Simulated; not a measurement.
# O4Cl2Cd2Bi2, a composed functional: a self-consistent calculation at fixed positions

Program: an electronic-structure code (development build), plane waves with its own PAW datasets. The cell is strained, with displaced atoms. It was generated, and needn't be a real material.

## Input

Lengths are in Å, energies in eV and positions fractional. Keys for the starting density, mixing and convergence are left out.

```yaml
crystal:
  lattice:
    - [7.64555, -0.102531, 0.01637]
    - [-0.055938, 4.195289, 0.006083]
    - [-1.207469, 0.025089, 5.940687]
  atoms:
    - { symbol: O, position: [0.876483, 0.291475, 0.54366] }
    - { symbol: O, position: [0.116358, 0.753545, 0.483455] }
    - { symbol: O, position: [0.400866, 0.254416, 0.528163] }
    - { symbol: O, position: [0.610173, 0.763692, 0.469199] }
    - { symbol: Cl, position: [0.822439, 0.774491, 0.043579] }
    - { symbol: Cl, position: [0.193026, 0.260439, 0.995423] }
    - { symbol: Cd, position: [0.886697, 0.682381, 0.67003] }
    - { symbol: Cd, position: [0.079913, 0.241183, 0.342841] }
    - { symbol: Bi, position: [0.615429, 0.219823, 0.338345] }
    - { symbol: Bi, position: [0.401458, 0.731412, 0.707572] }
kpoints:
  mp_grid: { grid: [2, 3, 2], shift: [0, 0, 0] }
magnetization:
  spin_polarized: false
scf:
  occupations: { method: fermi_dirac }
hamiltonian:
  pseudopotentials: { kind: paw }
  xc:
    exchange: hjs_pbesol
    correlation: pbesol
    exx: { coeff: 0.242, omega: 0.191 }
basis:
  ecutwfc: 420
```

## Result

The hybrid ran on the mesh above. Its free energy and density were then corrected to a 3×4×3 mesh, by adding the change that a PBEsol run showed between the two meshes.

- Free energy: -45363.7950 eV per cell, -4536.3795 eV per atom (its zero depends on the PAW datasets)
- Valence electrons: 108
- k-points at the start of the run: 8
- Spin: not polarised

Electrons near each atom are the smooth valence density's integral over a sphere (radii in Å: O 0.95, Cl 1.28, Cd 1.40, Bi 1.40). The spheres may overlap, only waves up to 11 Å⁻¹ are summed, and the values aren't ionic charges.

| Atom | Electrons |
|---|---|
| O 1 | 5.81 |
| O 2 | 5.59 |
| O 3 | 5.64 |
| O 4 | 5.72 |
| Cl 5 | 6.23 |
| Cl 6 | 6.23 |
| Cd 7 | 19.22 |
| Cd 8 | 18.73 |
| Bi 9 | 12.84 |
| Bi 10 | 12.53 |

Long-wave Fourier components of the smooth valence density, as its integral over the cell times exp(-iG·r), in electrons:

| h k l | d, Å | Re | Im |
|---|---|---|---|
| 1 0 0 | 7.494 | 14.1 | 4.50 |
| 0 0 1 | 5.943 | -38.5 | 1.49 |
| 1 0 -1 | 5.180 | -0.04 | -1.10 |
| 1 0 1 | 4.265 | -5.64 | -5.97 |
| 0 1 0 | 4.194 | -5.45 | -1.18 |
| 2 0 0 | 3.747 | 11.6 | 2.14 |
| 1 -1 0 | 3.700 | 6.99 | 0.17 |
| 1 1 0 | 3.621 | -17.3 | -4.97 |
| 2 0 -1 | 3.495 | 26.1 | 5.10 |
| 0 1 1 | 3.432 | -31.9 | -5.49 |
| 0 1 -1 | 3.422 | 37.9 | 12.3 |
| 1 -1 -1 | 3.292 | -2.93 | 5.01 |
| 1 1 -1 | 3.228 | 2.19 | 6.17 |
| 1 -1 1 | 3.009 | 16.5 | -0.33 |

This state isn't known to be the ground state.
